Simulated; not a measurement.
# SrBrCH3, PBE: a self-consistent calculation at fixed positions

Program: an electronic-structure code (development build), plane waves with its own PAW datasets. The system is an isolated atom, molecule or cluster in a periodic box.

## Input

Lengths are in Å, energies in eV and positions fractional. Keys for the starting density, mixing and convergence are left out.

```yaml
crystal:
  lattice:
    - [12.827078, 0.0, 0.0]
    - [0.0, 10.50183, 0.0]
    - [0.0, 0.0, 10.303408]
  atoms:
    - { symbol: Sr, position: [0.552535192, 0.44184148, 0.389641132] }
    - { symbol: Br, position: [0.68701901, 0.382279214, 0.610358868] }
    - { symbol: C, position: [0.372432736, 0.525744063, 0.48099602] }
    - { symbol: H, position: [0.373527295, 0.520833084, 0.578384392] }
    - { symbol: H, position: [0.352770949, 0.617720786, 0.443307653] }
    - { symbol: H, position: [0.31298099, 0.460074418, 0.43725727] }
kpoints:
  mp_grid: { grid: [1, 1, 1], shift: [0.0, 0.0, 0.0] }
magnetization:
  spin_polarized: false
scf:
  occupations: { method: methfessel_paxton, width: 0.0371 }
  lower_state_search: "off"
hamiltonian:
  pseudopotentials: { kind: paw }
  xc: pbe
total_charge: -1
basis:
  ecutwfc: 420
```

## Result

- Free energy: -6629.2111 eV per cell, -1104.8685 eV per atom (its zero depends on the PAW datasets)
- Energy extrapolated to zero smearing: -6629.2084 eV per cell
- Valence electrons: 25
- k-points at the start of the run: 1
- Spin: not polarised

Electrons near each atom are the smooth valence density's integral over a sphere (radii in Å: Sr 1.40, Br 1.40, C 1.06, H 0.66). The spheres may overlap, only waves up to 11 Å⁻¹ are summed, and the values aren't ionic charges.

| Atom | Electrons |
|---|---|
| Sr 1 | 8.00 |
| Br 2 | 6.06 |
| C 3 | 4.44 |
| H 4 | 0.98 |
| H 5 | 0.89 |
| H 6 | 0.83 |

Long-wave Fourier components of the smooth valence density, as its integral over the cell times exp(-iG·r), in electrons:

| h k l | d, Å | Re | Im |
|---|---|---|---|
| 1 0 0 | 12.827 | -16.1 | 4.23 |
| 0 1 0 | 10.502 | -20.2 | -6.70 |
| 0 0 1 | 10.303 | -18.9 | -2.13 |
| 1 1 0 | 8.126 | 19.5 | 1.62 |
| 1 -1 0 | 8.126 | 7.58 | -5.90 |
| 1 0 1 | 8.033 | 9.47 | 2.18 |
| 1 0 -1 | 8.033 | 14.9 | -5.68 |
| 0 1 1 | 7.355 | 16.7 | 6.95 |
| 0 1 -1 | 7.355 | 14.7 | 1.90 |
| 2 0 0 | 6.413 | 0.90 | -2.93 |
| 1 1 1 | 6.380 | -12.7 | -3.91 |
| 1 1 -1 | 6.380 | -17.1 | -0.12 |
| 1 -1 1 | 6.380 | -5.02 | -2.47 |
| 1 -1 -1 | 6.380 | -7.12 | 8.26 |

This state isn't known to be the ground state.
